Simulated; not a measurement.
# Tl3Ta3Mg3, a composed functional: a self-consistent calculation at fixed positions

Program: an electronic-structure code (development build), plane waves with its own PAW datasets. The cell is a known structure type with other elements put in, then strained and with its atoms displaced. It was generated, and needn't be a real material.

## Input

Lengths are in Å, energies in eV and positions fractional. Keys for the starting density, mixing and convergence are left out.

```yaml
crystal:
  lattice:
    - [3.612803, 6.200428, -0.031319]
    - [-3.575653, 6.17898, -0.015123]
    - [-0.009926, -0.016432, 4.386302]
  atoms:
    - { symbol: Tl, position: [0.331701, 0.3418, 0.513017] }
    - { symbol: Tl, position: [0.678267, 0.667202, 0.501267] }
    - { symbol: Tl, position: [0.005753, 0.995697, 0.002036] }
    - { symbol: Ta, position: [0.578834, 0.421001, 0.992509] }
    - { symbol: Ta, position: [0.430337, 0.979519, 0.035272] }
    - { symbol: Ta, position: [0.004602, 0.569134, 0.996363] }
    - { symbol: Mg, position: [0.257485, 0.726247, 0.511285] }
    - { symbol: Mg, position: [0.756473, 0.994311, 0.531896] }
    - { symbol: Mg, position: [0.014452, 0.22684, 0.496228] }
kpoints:
  mp_grid: { grid: [2, 2, 3], shift: [0, 0, 0] }
magnetization:
  spin_polarized: false
scf:
  occupations: { method: fermi_dirac, width: 0.0114 }
hamiltonian:
  pseudopotentials: { kind: paw }
  xc: { preset: r2scan0, exx: 0.109 }
basis:
  ecutwfc: 500
```

## Result

The hybrid ran on the mesh above. Its free energy and density were then corrected to a 3×3×4 mesh, by adding the change that an r2SCAN run showed between the two meshes.

- Free energy: -69971.8430 eV per cell, -7774.6492 eV per atom (its zero depends on the PAW datasets)
- Valence electrons: 108
- k-points at the start of the run: 8
- Spin: not polarised

Electrons near each atom are the smooth valence density's integral over a sphere (radii in Å: Tl 1.40, Ta 1.40, Mg 1.40). The spheres may overlap, only waves up to 11 Å⁻¹ are summed, and the values aren't ionic charges.

| Atom | Electrons |
|---|---|
| Tl 1 | 11.59 |
| Tl 2 | 11.58 |
| Tl 3 | 11.58 |
| Ta 4 | 10.76 |
| Ta 5 | 10.75 |
| Ta 6 | 10.77 |
| Mg 7 | 9.12 |
| Mg 8 | 9.06 |
| Mg 9 | 9.05 |

Long-wave Fourier components of the smooth valence density, as its integral over the cell times exp(-iG·r), in electrons:

| h k l | d, Å | Re | Im |
|---|---|---|---|
| 1 0 0 | 6.232 | 1.14 | -0.65 |
| 0 1 0 | 6.200 | -0.17 | 1.75 |
| 1 1 0 | 6.189 | 1.16 | 0.54 |
| 0 0 1 | 4.386 | -6.62 | 1.39 |
| 1 0 -1 | 3.600 | 3.76 | -0.29 |
| 1 -1 0 | 3.594 | 9.21 | 4.12 |
| 1 1 -1 | 3.591 | 6.41 | -3.57 |
| 2 1 0 | 3.588 | 7.52 | -2.92 |
| 0 1 1 | 3.581 | 3.02 | -1.03 |
| 0 1 -1 | 3.581 | 2.91 | 1.59 |
| 1 0 1 | 3.574 | 0.95 | 1.34 |
| 1 2 0 | 3.570 | 6.95 | -2.49 |
| 1 1 1 | 3.566 | -0.29 | -0.03 |
| 2 0 0 | 3.116 | 6.31 | -0.87 |

This state isn't known to be the ground state.
